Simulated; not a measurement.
# Zn2Au2, a composed functional: a self-consistent calculation at fixed positions

Program: an electronic-structure code (development build), plane waves with its own PAW datasets. The cell is a known structure type with other elements put in, at an estimated volume. It was generated, and needn't be a real material.

## Input

Lengths are in Å, energies in eV and positions fractional. Keys for the starting density, mixing and convergence are left out.

```yaml
crystal:
  lattice:
    - [4.270468, 0.0, 0.0]
    - [0.0, 4.270468, 0.0]
    - [0.0, 0.0, 3.485119]
  atoms:
    - { symbol: Zn, position: [0.0, 0.5, 0.5] }
    - { symbol: Zn, position: [0.5, 0.0, 0.5] }
    - { symbol: Au, position: [0.0, 0.0, 0.0] }
    - { symbol: Au, position: [0.5, 0.5, 0.0] }
kpoints:
  mp_grid: { grid: [4, 4, 5], shift: [0.5, 0.5, 0.0] }
magnetization:
  spin_polarized: false
scf:
  occupations: { method: gaussian, width: 0.1901 }
  lower_state_search: "off"
hamiltonian:
  pseudopotentials: { kind: paw }
  xc: { exchange: slater, correlation: lyp }
basis:
  ecutwfc: 420
```

## Result

- Free energy: -31942.7724 eV per cell, -7985.6931 eV per atom (its zero depends on the PAW datasets)
- Energy extrapolated to zero smearing: -31942.7645 eV per cell
- Valence electrons: 62
- k-points at the start of the run: 9
- Spin: not polarised

Electrons near each atom are the smooth valence density's integral over a sphere (radii in Å: Zn 1.40, Au 1.40). The spheres may overlap, only waves up to 11 Å⁻¹ are summed, and the values aren't ionic charges.

| Atom | Electrons |
|---|---|
| Zn 1 | 11.28 |
| Zn 2 | 11.28 |
| Au 3 | 17.88 |
| Au 4 | 17.88 |

Long-wave Fourier components of the smooth valence density, as its integral over the cell times exp(-iG·r), in electrons:

| h k l | d, Å | Re | Im |
|---|---|---|---|
| 0 0 1 | 3.485 | 8.13 | 0.00 |
| 1 1 0 | 3.020 | 6.60 | 0.00 |
| 1 -1 0 | 3.020 | 6.60 | 0.00 |
| 1 1 1 | 2.282 | 31.2 | 0.00 |
| 1 1 -1 | 2.282 | 31.2 | 0.00 |
| 1 -1 1 | 2.282 | 31.2 | 0.00 |
| 1 -1 -1 | 2.282 | 31.2 | 0.00 |
| 0 2 0 | 2.135 | 28.9 | 0.00 |
| 2 0 0 | 2.135 | 28.9 | 0.00 |
| 0 2 1 | 1.821 | 0.07 | 0.00 |
| 0 2 -1 | 1.821 | 0.07 | 0.00 |
| 2 0 1 | 1.821 | 0.07 | 0.00 |
| 2 0 -1 | 1.821 | 0.07 | 0.00 |
| 0 0 2 | 1.743 | 22.1 | 0.00 |

This state isn't known to be the ground state.
